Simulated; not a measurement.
# Ga8Th8, r2SCAN: a self-consistent calculation at fixed positions

Program: an electronic-structure code (development build), plane waves with its own PAW datasets. The cell is strained, with displaced atoms. It was generated, and needn't be a real material.

## Input

Lengths are in Å, energies in eV and positions fractional. Keys for the starting density, mixing and convergence are left out.

```yaml
crystal:
  lattice:
    - [16.192083, -0.00544, -0.161889]
    - [-0.001376, 4.192628, -0.048736]
    - [-0.059948, -0.071324, 5.890034]
  atoms:
    - { symbol: Ga, position: [0.099037, 0.260014, 0.252531] }
    - { symbol: Ga, position: [0.380623, 0.709168, 0.744682] }
    - { symbol: Ga, position: [0.580146, 0.221019, 0.268562] }
    - { symbol: Ga, position: [0.878878, 0.798689, 0.740969] }
    - { symbol: Th, position: [0.034052, 0.272648, 0.772892] }
    - { symbol: Th, position: [0.472324, 0.781497, 0.280715] }
    - { symbol: Th, position: [0.550234, 0.193712, 0.721814] }
    - { symbol: Th, position: [0.950074, 0.754318, 0.236941] }
    - { symbol: Ga, position: [0.363392, 0.225292, 0.008423] }
    - { symbol: Ga, position: [0.155575, 0.869975, 0.470301] }
    - { symbol: Ga, position: [0.851617, 0.229876, 0.475355] }
    - { symbol: Ga, position: [0.669702, 0.743248, 0.991642] }
    - { symbol: Th, position: [0.299389, 0.332378, 0.461567] }
    - { symbol: Th, position: [0.206006, 0.755815, 0.014665] }
    - { symbol: Th, position: [0.797272, 0.267598, 0.942668] }
    - { symbol: Th, position: [0.700339, 0.795895, 0.481768] }
kpoints:
  mp_grid: { grid: [2, 4, 3], shift: [0.5, 0.0, 0.5] }
magnetization:
  spin_polarized: false
scf:
  occupations: { method: fermi_dirac, width: 0.0124 }
  lower_state_search: "off"
hamiltonian:
  pseudopotentials: { kind: paw }
  xc: r2scan
basis:
  ecutwfc: 500
```

## Result

- Free energy: -136282.4336 eV per cell, -8517.6521 eV per atom (its zero depends on the PAW datasets)
- Energy extrapolated to zero smearing: -136282.4307 eV per cell
- Valence electrons: 200
- k-points at the start of the run: 12
- Spin: not polarised

Electrons near each atom are the smooth valence density's integral over a sphere (radii in Å: Ga 1.40, Th 1.40). The spheres may overlap, only waves up to 11 Å⁻¹ are summed, and the values aren't ionic charges.

| Atom | Electrons |
|---|---|
| Ga 1 | 12.36 |
| Ga 2 | 12.35 |
| Ga 3 | 12.59 |
| Ga 4 | 12.49 |
| Th 5 | 8.48 |
| Th 6 | 8.67 |
| Th 7 | 8.57 |
| Th 8 | 8.53 |
| Ga 9 | 12.23 |
| Ga 10 | 12.30 |
| Ga 11 | 12.36 |
| Ga 12 | 12.24 |
| Th 13 | 8.59 |
| Th 14 | 8.51 |
| Th 15 | 8.64 |
| Th 16 | 8.57 |

Long-wave Fourier components of the smooth valence density, as its integral over the cell times exp(-iG·r), in electrons:

| h k l | d, Å | Re | Im |
|---|---|---|---|
| 1 0 0 | 16.190 | -1.31 | 2.63 |
| 2 0 0 | 8.095 | -2.89 | 4.17 |
| 0 0 1 | 5.888 | -3.84 | -4.84 |
| 1 0 -1 | 5.570 | -3.99 | -0.46 |
| 1 0 1 | 5.498 | -17.8 | 0.38 |
| 3 0 0 | 5.396 | -5.00 | -0.40 |
| 2 0 -1 | 4.808 | 26.2 | 8.77 |
| 2 0 1 | 4.716 | -30.6 | -5.04 |
| 0 1 0 | 4.192 | 12.6 | -2.41 |
| 1 -1 0 | 4.059 | 5.09 | 3.95 |
| 1 1 0 | 4.057 | -0.33 | 2.43 |
| 4 0 0 | 4.047 | -43.2 | -6.49 |
| 3 0 -1 | 4.019 | 20.1 | -15.7 |
| 3 0 1 | 3.939 | 26.8 | -1.81 |

This state isn't known to be the ground state.
